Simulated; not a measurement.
# Au2Zn4Cu2, a composed functional: a self-consistent calculation at fixed positions

Program: an electronic-structure code (development build), plane waves with its own PAW datasets. The cell is strained, with displaced atoms. It was generated, and needn't be a real material.

## Input

Lengths are in Å, energies in eV and positions fractional. Keys for the starting density, mixing and convergence are left out.

```yaml
crystal:
  lattice:
    - [-2.913217, 6.114976, 3.14208]
    - [2.821631, 0.077592, 2.89531]
    - [3.008694, 3.159962, -0.10947]
  atoms:
    - { symbol: Au, position: [0.99624, 0.989723, 0.994922] }
    - { symbol: Au, position: [0.499331, 0.501757, 0.005649] }
    - { symbol: Zn, position: [0.131532, 0.354492, 0.264463] }
    - { symbol: Zn, position: [0.633397, 0.855193, 0.252172] }
    - { symbol: Zn, position: [0.369769, 0.137763, 0.738838] }
    - { symbol: Zn, position: [0.87362, 0.625857, 0.743268] }
    - { symbol: Cu, position: [0.248796, 0.7563, 0.491731] }
    - { symbol: Cu, position: [0.751847, 0.249103, 0.490097] }
kpoints:
  mp_grid: { grid: [2, 3, 3], shift: [0, 0, 0] }
magnetization:
  spin_polarized: false
scf:
  occupations: { method: methfessel_paxton, width: 0.1447 }
hamiltonian:
  pseudopotentials: { kind: paw }
  xc:
    exchange: pbe
    correlation: pbe
    exx: { coeff: 0.491, omega: 0.185 }
basis:
  ecutwfc: 420
```

## Result

The hybrid ran on the mesh above. Its free energy and density were then corrected to a 3×5×5 mesh, by adding the change that a PBE run showed between the two meshes.

- Free energy: -52834.8945 eV per cell, -6604.3618 eV per atom (its zero depends on the PAW datasets)
- Valence electrons: 124
- k-points at the start of the run: 10
- Spin: not polarised

Electrons near each atom are the smooth valence density's integral over a sphere (radii in Å: Au 1.40, Zn 1.40, Cu 1.40). The spheres may overlap, only waves up to 11 Å⁻¹ are summed, and the values aren't ionic charges.

| Atom | Electrons |
|---|---|
| Au 1 | 18.17 |
| Au 2 | 18.15 |
| Zn 3 | 11.50 |
| Zn 4 | 11.52 |
| Zn 5 | 11.49 |
| Zn 6 | 11.54 |
| Cu 7 | 18.69 |
| Cu 8 | 18.68 |

Long-wave Fourier components of the smooth valence density, as its integral over the cell times exp(-iG·r), in electrons:

| h k l | d, Å | Re | Im |
|---|---|---|---|
| 1 0 0 | 7.035 | 0.63 | 0.24 |
| 1 0 1 | 3.767 | -0.23 | 2.05 |
| 0 0 1 | 3.618 | -6.46 | -1.85 |
| 0 1 1 | 3.528 | -0.17 | 2.08 |
| 0 1 0 | 3.526 | 0.20 | 0.51 |
| 2 0 0 | 3.517 | -7.15 | 0.93 |
| 1 1 1 | 3.440 | -4.80 | -0.17 |
| 1 -1 0 | 3.324 | -0.84 | -1.00 |
| 2 0 1 | 3.087 | 19.6 | 3.05 |
| 1 1 0 | 3.005 | 19.0 | -0.59 |
| 1 -1 -1 | 2.929 | 18.6 | 0.44 |
| 1 0 -1 | 2.854 | -0.92 | 0.02 |
| 2 1 1 | 2.783 | 0.41 | 1.70 |
| 2 -1 0 | 2.663 | -1.87 | -1.02 |

This state isn't known to be the ground state.
